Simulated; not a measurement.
# Ti2Ru4Si4, PBE: a self-consistent calculation at fixed positions

Program: an electronic-structure code (development build), plane waves with its own PAW datasets. The cell is a known structure type with other elements put in, at an estimated volume. It was generated, and needn't be a real material.

## Input

Lengths are in Å, energies in eV and positions fractional. Keys for the starting density, mixing and convergence are left out.

```yaml
crystal:
  lattice:
    - [3.948069, 0.0, 0.0]
    - [0.0, 3.948069, 0.0]
    - [0.0, 0.0, 9.475946]
  atoms:
    - { symbol: Ti, position: [0.25, 0.25, 0.7474] }
    - { symbol: Ti, position: [0.75, 0.75, 0.2526] }
    - { symbol: Ru, position: [0.25, 0.25, 0.3724] }
    - { symbol: Ru, position: [0.75, 0.75, 0.6276] }
    - { symbol: Si, position: [0.75, 0.25, 0.5] }
    - { symbol: Si, position: [0.25, 0.75, 0.5] }
    - { symbol: Si, position: [0.25, 0.25, 0.1328] }
    - { symbol: Si, position: [0.75, 0.75, 0.8672] }
    - { symbol: Ru, position: [0.75, 0.25, 0.0] }
    - { symbol: Ru, position: [0.25, 0.75, 0.0] }
kpoints:
  mp_grid: { grid: [5, 5, 2], shift: [0.5, 0.5, 0.0] }
magnetization:
  spin_polarized: false
scf:
  occupations: { method: fermi_dirac }
  lower_state_search: "off"
hamiltonian:
  pseudopotentials: { kind: paw }
  xc: pbe
basis:
  ecutwfc: 420
```

## Result

- Free energy: -31061.5159 eV per cell, -3106.1516 eV per atom (its zero depends on the PAW datasets)
- Energy extrapolated to zero smearing: -31061.3616 eV per cell
- Valence electrons: 104
- k-points at the start of the run: 12
- Spin: not polarised

Electrons near each atom are the smooth valence density's integral over a sphere (radii in Å: Ti 1.40, Ru 1.40, Si 1.40). The spheres may overlap, only waves up to 11 Å⁻¹ are summed, and the values aren't ionic charges.

| Atom | Electrons |
|---|---|
| Ti 1 | 10.58 |
| Ti 2 | 10.58 |
| Ru 3 | 15.84 |
| Ru 4 | 15.84 |
| Si 5 | 4.17 |
| Si 6 | 4.17 |
| Si 7 | 4.31 |
| Si 8 | 4.31 |
| Ru 9 | 15.60 |
| Ru 10 | 15.60 |

Long-wave Fourier components of the smooth valence density, as its integral over the cell times exp(-iG·r), in electrons:

| h k l | d, Å | Re | Im |
|---|---|---|---|
| 0 0 1 | 9.476 | 6.57 | 0.00 |
| 0 0 2 | 4.738 | 10.4 | 0.00 |
| 0 1 1 | 3.644 | -2.23 | 0.00 |
| 0 1 -1 | 3.644 | 2.23 | 0.00 |
| 1 0 1 | 3.644 | -2.23 | 0.00 |
| 1 0 -1 | 3.644 | 2.23 | 0.00 |
| 0 0 3 | 3.159 | 31.6 | 0.00 |
| 0 1 2 | 3.033 | 16.9 | 0.00 |
| 0 1 -2 | 3.033 | -16.9 | 0.00 |
| 1 0 2 | 3.033 | 16.9 | 0.00 |
| 1 0 -2 | 3.033 | -16.9 | 0.00 |
| 1 1 0 | 2.792 | -13.7 | 0.00 |
| 1 -1 0 | 2.792 | 13.7 | 0.00 |
| 1 1 1 | 2.678 | 27.0 | 0.00 |

This state isn't known to be the ground state.
